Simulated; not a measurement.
# Tm4H8, PBE: a self-consistent calculation at fixed positions

Program: an electronic-structure code (development build), plane waves with its own PAW datasets. The cell is a known structure type with other elements put in, at an estimated volume. It was generated, and needn't be a real material.

## Input

Lengths are in Å, energies in eV and positions fractional. Keys for the starting density, mixing and convergence are left out.

```yaml
crystal:
  lattice:
    - [3.91545137, 2.22961315, 0.0]
    - [3.91545137, -2.22961215, -4.42101652]
    - [0.0, 4.4592253, -4.42101652]
  atoms:
    - { symbol: Tm, position: [0.235, 0.765, 0.985] }
    - { symbol: Tm, position: [0.735, 0.265, 0.485] }
    - { symbol: Tm, position: [0.265, 0.735, 0.515] }
    - { symbol: Tm, position: [0.765, 0.235, 0.015] }
    - { symbol: H, position: [0.2355, 0.0985, 0.6515] }
    - { symbol: H, position: [0.7355, 0.5985, 0.1515] }
    - { symbol: H, position: [0.2645, 0.4015, 0.8485] }
    - { symbol: H, position: [0.7645, 0.9015, 0.3485] }
    - { symbol: H, position: [0.2655, 0.0685, 0.1815] }
    - { symbol: H, position: [0.7655, 0.5685, 0.6815] }
    - { symbol: H, position: [0.2345, 0.4315, 0.3185] }
    - { symbol: H, position: [0.7345, 0.9315, 0.8185] }
kpoints:
  mp_grid: { grid: [5, 3, 3], shift: [0.0, 0.0, 0.0] }
magnetization:
  spin_polarized: true
scf:
  occupations: { method: fermi_dirac }
hamiltonian:
  pseudopotentials: { kind: paw }
  xc: pbe
basis:
  ecutwfc: 420
```

## Result

- Free energy: -51775.5960 eV per cell, -4314.6330 eV per atom (its zero depends on the PAW datasets)
- Energy extrapolated to zero smearing: -51775.1946 eV per cell
- Valence electrons: 100
- k-points at the start of the run: 23
- Spin: collinear
- Total spin moment of the cell: about 4.6 μB

Electrons near each atom are the smooth valence density's integral over a sphere (radii in Å: Tm 1.40, H 0.66). The spheres may overlap, only waves up to 11 Å⁻¹ are summed, and the values aren't ionic charges. The spin moments are the program's own, from other spheres that don't overlap.

| Atom | Electrons | Spin moment, μB |
|---|---|---|
| Tm 1 | 20.82 | 1.17 |
| Tm 2 | 20.82 | 1.17 |
| Tm 3 | 20.82 | 1.17 |
| Tm 4 | 20.82 | 1.17 |
| H 5 | 0.60 | 0.00 |
| H 6 | 0.60 | 0.00 |
| H 7 | 0.60 | 0.00 |
| H 8 | 0.60 | 0.00 |
| H 9 | 0.60 | 0.00 |
| H 10 | 0.60 | 0.00 |
| H 11 | 0.60 | 0.00 |
| H 12 | 0.60 | 0.00 |

Long-wave Fourier components of the smooth valence density, as its integral over the cell times exp(-iG·r), in electrons:

| h k l | d, Å | Re | Im |
|---|---|---|---|
| 1 1 0 | 3.916 | 68.3 | 0.00 |
| 1 0 1 | 3.875 | 12.8 | 0.00 |
| 0 1 -1 | 3.875 | 12.8 | 0.00 |
| 1 1 2 | 2.914 | 58.0 | 0.00 |
| 1 -1 0 | 2.914 | -58.0 | 0.00 |
| 0 0 2 | 2.914 | 58.0 | 0.00 |
| 0 2 0 | 2.914 | -58.0 | 0.00 |
| 2 1 1 | 2.253 | 10.7 | 0.00 |
| 1 2 -1 | 2.253 | 10.7 | 0.00 |
| 1 -1 2 | 2.230 | -52.0 | 0.00 |
| 0 2 2 | 2.211 | -55.5 | 0.00 |
| 2 0 0 | 2.007 | -49.7 | 0.00 |
| 2 2 2 | 2.007 | 49.7 | 0.00 |
| 1 1 -2 | 2.007 | 49.7 | 0.00 |

This state isn't known to be the ground state. An open f shell has many self-consistent states, and a run often ends in a higher one.
